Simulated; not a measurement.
# PtS3N, r2SCAN: a self-consistent calculation at fixed positions

Program: an electronic-structure code (development build), plane waves with its own PAW datasets. The cell is a known structure type with other elements put in, at an estimated volume. It was generated, and needn't be a real material.

## Input

Lengths are in Å, energies in eV and positions fractional. Keys for the starting density, mixing and convergence are left out.

```yaml
crystal:
  lattice:
    - [4.42108, 0.0, 0.0]
    - [0.0, 4.42108, 0.0]
    - [0.0, 0.0, 4.42108]
  atoms:
    - { symbol: Pt, position: [0.0, 0.0, 0.0] }
    - { symbol: S, position: [0.0, 0.5, 0.5] }
    - { symbol: S, position: [0.5, 0.0, 0.5] }
    - { symbol: S, position: [0.5, 0.5, 0.0] }
    - { symbol: "N", position: [0.5, 0.5, 0.5] }
kpoints:
  mp_grid: { grid: [4, 4, 4], shift: [0.5, 0.5, 0.5] }
magnetization:
  spin_polarized: false
scf:
  occupations: { method: fermi_dirac, width: 0.0479 }
  lower_state_search: "off"
hamiltonian:
  pseudopotentials: { kind: paw }
  xc: r2scan
basis:
  ecutwfc: 500
```

## Result

- Free energy: -15630.8118 eV per cell, -3126.1624 eV per atom (its zero depends on the PAW datasets)
- Energy extrapolated to zero smearing: -15630.7830 eV per cell
- Valence electrons: 41
- k-points at the start of the run: 4
- Spin: not polarised

Electrons near each atom are the smooth valence density's integral over a sphere (radii in Å: Pt 1.40, S 1.32, N 1.02). The spheres may overlap, only waves up to 11 Å⁻¹ are summed, and the values aren't ionic charges.

| Atom | Electrons |
|---|---|
| Pt 1 | 16.44 |
| S 2 | 4.96 |
| S 3 | 4.96 |
| S 4 | 4.96 |
| N 5 | 4.52 |

Long-wave Fourier components of the smooth valence density, as its integral over the cell times exp(-iG·r), in electrons:

| h k l | d, Å | Re | Im |
|---|---|---|---|
| 0 0 1 | 4.421 | 6.10 | 0.00 |
| 0 1 0 | 4.421 | 6.10 | 0.00 |
| 1 0 0 | 4.421 | 6.10 | 0.00 |
| 0 1 1 | 3.126 | 11.8 | 0.00 |
| 0 1 -1 | 3.126 | 11.8 | 0.00 |
| 1 0 1 | 3.126 | 11.8 | 0.00 |
| 1 0 -1 | 3.126 | 11.8 | 0.00 |
| 1 1 0 | 3.126 | 11.8 | 0.00 |
| 1 -1 0 | 3.126 | 11.8 | 0.00 |
| 1 1 1 | 2.553 | 11.7 | 0.00 |
| 1 1 -1 | 2.553 | 11.7 | 0.00 |
| 1 -1 1 | 2.553 | 11.7 | 0.00 |
| 1 -1 -1 | 2.553 | 11.7 | 0.00 |
| 0 0 2 | 2.211 | 13.4 | 0.00 |

This state isn't known to be the ground state.
